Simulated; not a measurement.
# HgAg2I4, a composed functional: a self-consistent calculation at fixed positions

Program: an electronic-structure code (development build), plane waves with its own PAW datasets. The cell is strained, with displaced atoms. It was generated, and needn't be a real material.

## Input

Lengths are in Å, energies in eV and positions fractional. Keys for the starting density, mixing and convergence are left out.

```yaml
crystal:
  lattice:
    - [0.015977, 6.325695, -0.028789]
    - [6.30195, 0.015977, -0.016274]
    - [3.175236, 3.199622, -6.332135]
  atoms:
    - { symbol: Hg, position: [0.99103, 0.011101, 0.993709] }
    - { symbol: Ag, position: [0.504726, 0.527758, 0.000898] }
    - { symbol: I, position: [0.350954, 0.409316, 0.742523] }
    - { symbol: I, position: [0.599836, 0.122367, 0.264661] }
    - { symbol: I, position: [0.909288, 0.842666, 0.746247] }
    - { symbol: I, position: [0.138283, 0.644796, 0.216715] }
    - { symbol: Ag, position: [0.726375, 0.28491, 0.484627] }
kpoints:
  mp_grid: { grid: [3, 3, 3], shift: [0.0, 0.0, 0.5] }
magnetization:
  spin_polarized: false
scf:
  occupations: { method: fermi_dirac }
  lower_state_search: "off"
hamiltonian:
  pseudopotentials: { kind: paw }
  xc: { exchange: r2scan, correlation: pbe }
basis:
  ecutwfc: 500
```

## Result

- Free energy: -59145.3666 eV per cell, -8449.3381 eV per atom (its zero depends on the PAW datasets)
- Energy extrapolated to zero smearing: -59145.3666 eV per cell
- Valence electrons: 126
- k-points at the start of the run: 14
- Spin: not polarised

Electrons near each atom are the smooth valence density's integral over a sphere (radii in Å: Hg 1.40, Ag 1.40, I 1.40). The spheres may overlap, only waves up to 11 Å⁻¹ are summed, and the values aren't ionic charges.

| Atom | Electrons |
|---|---|
| Hg 1 | 18.59 |
| Ag 2 | 18.14 |
| I 3 | 15.14 |
| I 4 | 15.14 |
| I 5 | 15.14 |
| I 6 | 15.21 |
| Ag 7 | 18.00 |

Long-wave Fourier components of the smooth valence density, as its integral over the cell times exp(-iG·r), in electrons:

| h k l | d, Å | Re | Im |
|---|---|---|---|
| 0 0 1 | 6.309 | 18.4 | -0.67 |
| 1 0 1 | 5.676 | 9.06 | -10.5 |
| 0 1 1 | 5.649 | -2.77 | 16.5 |
| 1 0 0 | 5.634 | -0.80 | 11.6 |
| 0 1 0 | 5.626 | -5.64 | -8.94 |
| 1 1 1 | 4.476 | 15.3 | -2.08 |
| 1 -1 0 | 4.453 | 14.6 | -4.38 |
| 1 1 2 | 3.668 | 45.6 | -47.1 |
| 1 -1 1 | 3.643 | 37.3 | 55.3 |
| 1 -1 -1 | 3.634 | 41.5 | -37.4 |
| 1 1 0 | 3.633 | 43.7 | 42.2 |
| 1 0 2 | 3.517 | -10.7 | 15.5 |
| 0 1 2 | 3.507 | 6.40 | -10.1 |
| 0 1 -1 | 3.490 | 4.96 | 21.3 |

This state isn't known to be the ground state.
